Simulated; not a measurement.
# Np2Fe4, a composed functional: a self-consistent calculation at fixed positions

Program: an electronic-structure code (development build), plane waves with its own PAW datasets. The cell matches entry 1522347 of the Crystallography Open Database, at 1.039 times its volume per atom.

## Input

Lengths are in Å, energies in eV and positions fractional. Keys for the starting density, mixing and convergence are left out.

```yaml
crystal:
  lattice:
    - [0.0, 3.61769275, 3.61769275]
    - [3.61769275, 0.0, 3.61769275]
    - [3.61769275, 3.61769275, 0.0]
  atoms:
    - { symbol: Np, position: [0.0, 0.0, 0.0], spin: 3.0 }
    - { symbol: Np, position: [0.25, 0.25, 0.25], spin: 3.0 }
    - { symbol: Fe, position: [0.625, 0.625, 0.625], spin: 4.0 }
    - { symbol: Fe, position: [0.125, 0.625, 0.625], spin: 4.0 }
    - { symbol: Fe, position: [0.625, 0.625, 0.125], spin: 4.0 }
    - { symbol: Fe, position: [0.625, 0.125, 0.625], spin: 4.0 }
kpoints:
  mp_grid: { grid: [4, 4, 4], shift: [0, 0, 0] }
magnetization:
  spin_polarized: true
scf:
  occupations: { method: fermi_dirac }
hamiltonian:
  pseudopotentials: { kind: paw }
  xc: { exchange: pbesol, correlation: pbesol, exx: { coeff: 0.136 } }
basis:
  ecutwfc: 420
```

## Result

- Free energy: -46613.3764 eV per cell, -7768.8961 eV per atom (its zero depends on the PAW datasets)
- Energy extrapolated to zero smearing: -46613.3217 eV per cell
- Valence electrons: 94
- k-points at the start of the run: 8
- Spin: collinear
- Total spin moment of the cell: about 0.6 μB

Electrons near each atom are the smooth valence density's integral over a sphere (radii in Å: Np 1.40, Fe 1.40). The spheres may overlap, only waves up to 11 Å⁻¹ are summed, and the values aren't ionic charges. The spin moments are the program's own, from other spheres that don't overlap.

| Atom | Electrons | Spin moment, μB |
|---|---|---|
| Np 1 | 12.32 | -3.89 |
| Np 2 | 12.32 | -3.89 |
| Fe 3 | 15.85 | 2.60 |
| Fe 4 | 15.85 | 2.60 |
| Fe 5 | 15.85 | 2.60 |
| Fe 6 | 15.85 | 2.60 |

Long-wave Fourier components of the smooth valence density, as the integral over the cell of the density times exp(-iG·r), in electrons:

| h k l | d, Å | Re | Im |
|---|---|---|---|
| 0 0 1 | 4.177 | -9.33 | 9.33 |
| 0 1 0 | 4.177 | -9.33 | 9.33 |
| 1 0 0 | 4.177 | -9.33 | 9.33 |
| 1 1 1 | 4.177 | -9.33 | -9.33 |
| 0 1 -1 | 2.558 | 10.0 | 0.00 |
| 1 0 -1 | 2.558 | 10.0 | 0.00 |
| 1 1 2 | 2.558 | 9.99 | 0.00 |
| 1 2 1 | 2.558 | 10.0 | 0.00 |
| 1 -1 0 | 2.558 | 9.99 | 0.00 |
| 2 1 1 | 2.558 | 10.0 | 0.00 |
| 0 1 2 | 2.182 | 16.3 | 16.3 |
| 0 2 1 | 2.182 | 16.3 | 16.3 |
| 1 0 2 | 2.182 | 16.3 | 16.3 |
| 1 1 -1 | 2.182 | 16.3 | -16.3 |

This state isn't known to be the ground state. An open f shell has many self-consistent states, and a run often ends in a higher one.
